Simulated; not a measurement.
# F8TaRb3, r2SCAN: a self-consistent calculation at fixed positions

Program: an electronic-structure code (development build), plane waves with its own PAW datasets. The cell is a slab in vacuum. It was generated, and needn't be a real material.

## Input

Lengths are in Å, energies in eV and positions fractional. Keys for the starting density, mixing and convergence are left out.

```yaml
crystal:
  lattice:
    - [6.488116, 0.0, 0.0]
    - [-2.510903, 5.960642, 0.0]
    - [0.0, 0.0, 13.04241]
  atoms:
    - { symbol: F, position: [0.251414, 0.030096, 0.096066] }
    - { symbol: F, position: [0.702429, 0.590453, 0.221888] }
    - { symbol: F, position: [0.649382, 0.078247, 0.393869] }
    - { symbol: F, position: [0.304007, 0.436623, 0.34092] }
    - { symbol: Ta, position: [0.61246, 0.374261, 0.367351] }
    - { symbol: Rb, position: [0.331513, 0.662252, 0.161563] }
    - { symbol: F, position: [0.202144, 0.232923, 0.071736] }
    - { symbol: F, position: [0.881533, 0.534046, 0.253924] }
    - { symbol: F, position: [0.518753, 0.040678, 0.307767] }
    - { symbol: F, position: [0.704064, 0.872007, 0.021648] }
    - { symbol: Rb, position: [0.974617, 0.02861, 0.25794] }
    - { symbol: Rb, position: [0.696952, 0.318288, 0.063671] }
kpoints:
  mp_grid: { grid: [3, 3, 1], shift: [0.0, 0.0, 0.0] }
magnetization:
  spin_polarized: false
scf:
  occupations: { method: fermi_dirac }
  lower_state_search: "off"
hamiltonian:
  pseudopotentials: { kind: paw }
  xc: r2scan
basis:
  ecutwfc: 500
```

## Result

- Free energy: -26240.9757 eV per cell, -2186.7480 eV per atom (its zero depends on the PAW datasets)
- Energy extrapolated to zero smearing: -26240.7267 eV per cell
- Valence electrons: 96
- k-points at the start of the run: 5
- Spin: not polarised

Electrons near each atom are the smooth valence density's integral over a sphere (radii in Å: F 0.96, Ta 1.40, Rb 1.40). The spheres may overlap, only waves up to 11 Å⁻¹ are summed, and the values aren't ionic charges.

| Atom | Electrons |
|---|---|
| F 1 | 6.69 |
| F 2 | 6.92 |
| F 3 | 6.97 |
| F 4 | 6.67 |
| Ta 5 | 10.90 |
| Rb 6 | 7.48 |
| F 7 | 6.68 |
| F 8 | 6.90 |
| F 9 | 6.97 |
| F 10 | 6.65 |
| Rb 11 | 7.46 |
| Rb 12 | 7.45 |

Long-wave Fourier components of the smooth valence density, as its integral over the cell times exp(-iG·r), in electrons:

| h k l | d, Å | Re | Im |
|---|---|---|---|
| 0 0 1 | 13.042 | 12.0 | -66.2 |
| 0 0 2 | 6.521 | -12.3 | 1.15 |
| 1 0 0 | 5.979 | -16.5 | 12.6 |
| 0 1 0 | 5.961 | -1.03 | -14.2 |
| 1 0 1 | 5.435 | 13.6 | 3.20 |
| 1 0 -1 | 5.435 | -0.26 | -15.7 |
| 0 1 1 | 5.421 | -0.98 | 11.0 |
| 0 1 -1 | 5.421 | 14.2 | -0.33 |
| 1 -1 0 | 5.397 | 3.25 | -8.27 |
| 1 -1 1 | 4.987 | 0.32 | 0.70 |
| 1 -1 -1 | 4.987 | 17.3 | 3.10 |
| 1 0 2 | 4.407 | -17.4 | -13.2 |
| 1 0 -2 | 4.407 | 9.23 | 9.97 |
| 0 1 2 | 4.400 | 21.2 | -10.1 |

This state isn't known to be the ground state.
